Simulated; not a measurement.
# Te4CuAl2, PBE: a self-consistent calculation at fixed positions

Program: an electronic-structure code (development build), plane waves with its own PAW datasets. The cell is a crystal's, with a point defect. It was generated, and needn't be a real material.

## Input

Lengths are in Å, energies in eV and positions fractional. Keys for the starting density, mixing and convergence are left out.

```yaml
crystal:
  lattice:
    - [-0.062153, 5.830149, 0.101405]
    - [5.878673, -0.062153, -0.078449]
    - [2.985737, 2.783849, -5.814847]
  atoms:
    - { symbol: Te, position: [0.340011, 0.343041, 0.779432] }
    - { symbol: Te, position: [0.572316, 0.155604, 0.274114] }
    - { symbol: Te, position: [0.856136, 0.859366, 0.769354] }
    - { symbol: Te, position: [0.104167, 0.632717, 0.259712] }
    - { symbol: Cu, position: [0.794568, 0.204726, 0.538318] }
    - { symbol: Al, position: [0.460447, 0.4546, 0.03311] }
    - { symbol: Al, position: [0.242519, 0.757005, 0.528074] }
kpoints:
  mp_grid: { grid: [4, 4, 3], shift: [0.0, 0.5, 0.5] }
magnetization:
  spin_polarized: false
scf:
  occupations: { method: fermi_dirac, width: 0.1113 }
  lower_state_search: "off"
hamiltonian:
  pseudopotentials: { kind: paw }
  xc: pbe
basis:
  ecutwfc: 420
```

## Result

- Free energy: -35619.6971 eV per cell, -5088.5282 eV per atom (its zero depends on the PAW datasets)
- Energy extrapolated to zero smearing: -35619.6114 eV per cell
- Valence electrons: 89
- k-points at the start of the run: 24
- Spin: not polarised

Electrons near each atom are the smooth valence density's integral over a sphere (radii in Å: Te 1.40, Cu 1.40, Al 1.40). The spheres may overlap, only waves up to 11 Å⁻¹ are summed, and the values aren't ionic charges.

| Atom | Electrons |
|---|---|
| Te 1 | 14.22 |
| Te 2 | 14.45 |
| Te 3 | 14.44 |
| Te 4 | 14.20 |
| Cu 5 | 18.84 |
| Al 6 | 2.59 |
| Al 7 | 2.27 |

Long-wave Fourier components of the smooth valence density, as its integral over the cell times exp(-iG·r), in electrons:

| h k l | d, Å | Re | Im |
|---|---|---|---|
| 0 0 1 | 5.822 | -15.7 | 3.94 |
| 0 1 1 | 5.302 | -4.06 | 18.4 |
| 1 0 0 | 5.283 | 2.93 | 11.5 |
| 0 1 0 | 5.192 | 2.91 | -17.3 |
| 1 0 1 | 5.141 | -10.8 | -12.1 |
| 1 -1 0 | 4.181 | -11.9 | 1.05 |
| 1 1 1 | 4.096 | -15.4 | 0.68 |
| 1 -1 -1 | 3.467 | 28.9 | -43.8 |
| 1 1 0 | 3.359 | 7.93 | 40.5 |
| 1 1 2 | 3.341 | 13.1 | -48.1 |
| 1 -1 1 | 3.329 | 9.67 | 28.8 |
| 1 0 -1 | 3.283 | 0.59 | -17.6 |
| 0 1 2 | 3.278 | -0.22 | -12.9 |
| 0 1 -1 | 3.200 | -8.30 | 10.2 |

This state isn't known to be the ground state.
